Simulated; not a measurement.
# GeI2Zr2, r2SCAN: a self-consistent calculation at fixed positions

Program: an electronic-structure code (development build), plane waves with its own PAW datasets. The cell is a known structure type with other elements put in, at an estimated volume, with no exact symmetry. It was generated, and needn't be a real material.

## Input

Lengths are in Å, energies in eV and positions fractional. Keys for the starting density, mixing and convergence are left out.

```yaml
crystal:
  lattice:
    - [3.82456019, -0.07303494, 0.03286925]
    - [-1.97552974, 3.57365127, -0.0470347]
    - [0.08025701, -0.08627607, 10.03803083]
  atoms:
    - { symbol: Ge, position: [0.97806, 0.997905, 0.500034] }
    - { symbol: I, position: [0.295163, 0.659252, 0.85878] }
    - { symbol: I, position: [0.686259, 0.318456, 0.163105] }
    - { symbol: Zr, position: [0.345169, 0.665312, 0.34532] }
    - { symbol: Zr, position: [0.635099, 0.315925, 0.664744] }
kpoints:
  mp_grid: { grid: [5, 5, 2], shift: [0.0, 0.5, 0.5] }
magnetization:
  spin_polarized: false
scf:
  occupations: { method: gaussian, width: 0.0143 }
  lower_state_search: "off"
hamiltonian:
  pseudopotentials: { kind: paw }
  xc: r2scan
basis:
  ecutwfc: 500
```

## Result

- Free energy: -27753.2854 eV per cell, -5550.6571 eV per atom (its zero depends on the PAW datasets)
- Energy extrapolated to zero smearing: -27753.2854 eV per cell
- Valence electrons: 72
- k-points at the start of the run: 25
- Spin: not polarised

Electrons near each atom are the smooth valence density's integral over a sphere (radii in Å: Ge 1.40, I 1.40, Zr 1.40). The spheres may overlap, only waves up to 11 Å⁻¹ are summed, and the values aren't ionic charges.

| Atom | Electrons |
|---|---|
| Ge 1 | 13.24 |
| I 2 | 15.19 |
| I 3 | 15.22 |
| Zr 4 | 9.96 |
| Zr 5 | 9.86 |

Long-wave Fourier components of the smooth valence density, as its integral over the cell times exp(-iG·r), in electrons:

| h k l | d, Å | Re | Im |
|---|---|---|---|
| 0 0 1 | 10.036 | -6.93 | -0.89 |
| 0 0 2 | 5.018 | -4.45 | 1.75 |
| 0 1 0 | 3.535 | -6.65 | -0.99 |
| 1 -1 0 | 3.415 | -10.2 | 1.48 |
| 0 1 -1 | 3.352 | -7.38 | 0.58 |
| 0 0 3 | 3.345 | -18.2 | 3.14 |
| 0 1 1 | 3.317 | -19.1 | 0.20 |
| 1 0 0 | 3.312 | -5.09 | 0.48 |
| 1 -1 1 | 3.256 | -18.9 | 0.09 |
| 1 -1 -1 | 3.211 | -11.9 | -1.24 |
| 1 0 1 | 3.151 | -1.88 | -1.60 |
| 1 0 -1 | 3.139 | -17.8 | -2.81 |
| 0 1 -2 | 2.913 | 39.9 | 5.52 |
| 0 1 2 | 2.867 | -10.3 | 1.01 |

This state isn't known to be the ground state.
